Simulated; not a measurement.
# Li4Ge2Zn2, PBE: a self-consistent calculation at fixed positions

Program: an electronic-structure code (development build), plane waves with its own PAW datasets. The cell is disordered. It was generated, and needn't be a real material.

## Input

Lengths are in Å, energies in eV and positions fractional. Keys for the starting density, mixing and convergence are left out.

```yaml
crystal:
  lattice:
    - [5.247993, -0.643359, 0.057503]
    - [0.482223, 4.436314, 0.384704]
    - [0.290184, 0.523151, 6.092281]
  atoms:
    - { symbol: Li, position: [0.436875, 0.665312, 0.656776] }
    - { symbol: Li, position: [0.991355, 0.662237, 0.362041] }
    - { symbol: Li, position: [0.30411, 0.145208, 0.355374] }
    - { symbol: Li, position: [0.727883, 0.175909, 0.588345] }
    - { symbol: Ge, position: [0.50685, 0.681147, 0.177786] }
    - { symbol: Ge, position: [0.808794, 0.205822, 0.079788] }
    - { symbol: Zn, position: [0.944454, 0.746446, 0.870737] }
    - { symbol: Zn, position: [0.333955, 0.110132, 0.881724] }
kpoints:
  mp_grid: { grid: [4, 4, 3], shift: [0.5, 0.5, 0.5] }
magnetization:
  spin_polarized: false
scf:
  occupations: { method: fermi_dirac }
  lower_state_search: "off"
hamiltonian:
  pseudopotentials: { kind: paw }
  xc: pbe
basis:
  ecutwfc: 420
```

## Result

- Free energy: -16047.1038 eV per cell, -2005.8880 eV per atom (its zero depends on the PAW datasets)
- Energy extrapolated to zero smearing: -16047.0582 eV per cell
- Valence electrons: 64
- k-points at the start of the run: 24
- Spin: not polarised

Electrons near each atom are the smooth valence density's integral over a sphere (radii in Å: Li 1.40, Ge 1.40, Zn 1.40). The spheres may overlap, only waves up to 11 Å⁻¹ are summed, and the values aren't ionic charges.

| Atom | Electrons |
|---|---|
| Li 1 | 2.66 |
| Li 2 | 2.57 |
| Li 3 | 2.70 |
| Li 4 | 2.63 |
| Ge 5 | 12.79 |
| Ge 6 | 12.77 |
| Zn 7 | 11.15 |
| Zn 8 | 11.16 |

Long-wave Fourier components of the smooth valence density, as the integral over the cell of the density times exp(-iG·r), in electrons:

| h k l | d, Å | Re | Im |
|---|---|---|---|
| 0 0 1 | 6.019 | 25.2 | -2.60 |
| 1 0 0 | 5.280 | -4.19 | 5.66 |
| 0 1 0 | 4.409 | 5.89 | 3.06 |
| 1 0 1 | 4.073 | 8.52 | 13.8 |
| 0 1 1 | 3.899 | 6.19 | 4.59 |
| 1 0 -1 | 3.874 | -4.92 | -3.18 |
| 1 -1 0 | 3.420 | -0.57 | -2.76 |
| 1 1 0 | 3.349 | 2.73 | -4.20 |
| 0 1 -1 | 3.291 | 4.55 | -8.66 |
| 1 1 1 | 3.157 | -9.62 | -14.1 |
| 1 -1 -1 | 3.116 | -18.9 | -4.11 |
| 0 0 2 | 3.010 | -1.32 | 1.31 |
| 1 -1 1 | 2.849 | 16.4 | -0.44 |
| 1 1 -1 | 2.740 | 12.2 | 8.45 |

This state isn't known to be the ground state.
